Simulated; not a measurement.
# AgAsSe2, a composed functional: a self-consistent calculation at fixed positions

Program: an electronic-structure code (development build), plane waves with its own PAW datasets. The cell matches entry 1509200 of the Crystallography Open Database, at 0.995 times its volume per atom.

## Input

Lengths are in Å, energies in eV and positions fractional. Keys for the starting density, mixing and convergence are left out.

```yaml
crystal:
  lattice:
    - [3.908128, 0.0, 0.0]
    - [-1.954064, 3.384539, 0.0]
    - [-1.954064, 1.128176, 6.780079]
  atoms:
    - { symbol: Ag, position: [0.5, 0.5, 0.5] }
    - { symbol: As, position: [0.0, 0.0, 0.0] }
    - { symbol: Se, position: [0.26, 0.74, 0.78] }
    - { symbol: Se, position: [0.74, 0.26, 0.22] }
kpoints:
  mp_grid: { grid: [3, 3, 2], shift: [0, 0, 0] }
magnetization:
  spin_polarized: false
scf:
  occupations: { method: fermi_dirac }
hamiltonian:
  pseudopotentials: { kind: paw }
  xc: { preset: r2scan0, exx: 0.267 }
basis:
  ecutwfc: 500
```

## Result

The hybrid ran on the mesh above. Its free energy and density were then corrected to a 5×5×3 mesh, by adding the change that an r2SCAN run showed between the two meshes.

- Free energy: -23421.8999 eV per cell, -5855.4750 eV per atom (its zero depends on the PAW datasets)
- Valence electrons: 66
- k-points at the start of the run: 8
- Spin: not polarised

Electrons near each atom are the smooth valence density's integral over a sphere (radii in Å: Ag 1.40, As 1.40, Se 1.40). The spheres may overlap, only waves up to 11 Å⁻¹ are summed, and the values aren't ionic charges.

| Atom | Electrons |
|---|---|
| Ag 1 | 17.83 |
| As 2 | 13.72 |
| Se 3 | 15.00 |
| Se 4 | 15.00 |

Long-wave Fourier components of the smooth valence density, as its integral over the cell times exp(-iG·r), in electrons:

| h k l | d, Å | Re | Im |
|---|---|---|---|
| 0 0 1 | 6.780 | 1.69 | 0.00 |
| 0 0 2 | 3.390 | 2.61 | 0.00 |
| 0 1 0 | 3.339 | -4.48 | 0.00 |
| 1 0 0 | 3.339 | -4.48 | 0.00 |
| 1 -1 -1 | 3.339 | -4.49 | 0.00 |
| 0 1 1 | 3.211 | 1.09 | 0.00 |
| 1 0 -1 | 3.211 | 1.09 | 0.00 |
| 1 -1 0 | 3.211 | 1.09 | 0.00 |
| 1 0 1 | 2.817 | 41.8 | 0.00 |
| 1 -1 -2 | 2.817 | 41.8 | 0.00 |
| 0 1 -1 | 2.817 | 41.8 | 0.00 |
| 0 1 2 | 2.602 | -8.43 | 0.00 |
| 1 -1 1 | 2.602 | -8.43 | 0.00 |
| 1 0 -2 | 2.602 | -8.43 | 0.00 |

This state isn't known to be the ground state.
